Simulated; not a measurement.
# W6Sn2, r2SCAN: a self-consistent calculation at fixed positions

Program: an electronic-structure code (development build), plane waves with its own PAW datasets. The cell is a known structure type with other elements put in, then strained and with its atoms displaced. It was generated, and needn't be a real material.

## Input

Lengths are in Å, energies in eV and positions fractional. Keys for the starting density, mixing and convergence are left out.

```yaml
crystal:
  lattice:
    - [5.124543, 0.041695, -0.008941]
    - [0.041695, 5.131744, 0.003761]
    - [-0.008941, 0.003761, 5.046331]
  atoms:
    - { symbol: W, position: [0.220465, 0.061008, 0.560368] }
    - { symbol: W, position: [0.518473, 0.815318, 0.068294] }
    - { symbol: W, position: [0.718918, 0.023601, 0.55635] }
    - { symbol: W, position: [0.48307, 0.293403, 0.965217] }
    - { symbol: W, position: [0.014945, 0.527724, 0.726018] }
    - { symbol: W, position: [0.022544, 0.467619, 0.232892] }
    - { symbol: Sn, position: [0.97021, 0.995029, 0.033852] }
    - { symbol: Sn, position: [0.517357, 0.462203, 0.480842] }
kpoints:
  mp_grid: { grid: [4, 4, 4], shift: [0.5, 0.0, 0.0] }
magnetization:
  spin_polarized: false
scf:
  occupations: { method: fermi_dirac, width: 0.0197 }
  lower_state_search: "off"
hamiltonian:
  pseudopotentials: { kind: paw }
  xc: r2scan
basis:
  ecutwfc: 500
```

## Result

- Free energy: -74453.8082 eV per cell, -9306.7260 eV per atom (its zero depends on the PAW datasets)
- Energy extrapolated to zero smearing: -74453.8038 eV per cell
- Valence electrons: 112
- k-points at the start of the run: 32
- Spin: not polarised

Electrons near each atom are the smooth valence density's integral over a sphere (radii in Å: W 1.40, Sn 1.40). The spheres may overlap, only waves up to 11 Å⁻¹ are summed, and the values aren't ionic charges.

| Atom | Electrons |
|---|---|
| W 1 | 12.78 |
| W 2 | 12.64 |
| W 3 | 12.80 |
| W 4 | 12.77 |
| W 5 | 12.65 |
| W 6 | 12.72 |
| Sn 7 | 12.85 |
| Sn 8 | 12.94 |

Long-wave Fourier components of the smooth valence density, as its integral over the cell times exp(-iG·r), in electrons:

| h k l | d, Å | Re | Im |
|---|---|---|---|
| 0 1 0 | 5.131 | 1.25 | -8.94 |
| 1 0 0 | 5.124 | -0.27 | 0.81 |
| 0 0 1 | 5.046 | -0.44 | 1.92 |
| 1 1 0 | 3.656 | -4.22 | 6.38 |
| 1 0 -1 | 3.602 | 0.49 | -0.25 |
| 0 1 1 | 3.601 | 7.15 | 8.69 |
| 1 -1 0 | 3.597 | 3.46 | 1.78 |
| 0 1 -1 | 3.595 | 0.23 | 2.22 |
| 1 0 1 | 3.589 | 2.36 | 1.53 |
| 1 1 -1 | 2.962 | 5.45 | 2.67 |
| 1 1 1 | 2.958 | -6.42 | 0.27 |
| 1 -1 -1 | 2.934 | -7.17 | 4.20 |
| 1 -1 1 | 2.924 | 7.14 | 2.39 |
| 0 2 0 | 2.566 | 25.4 | 5.54 |

This state isn't known to be the ground state.
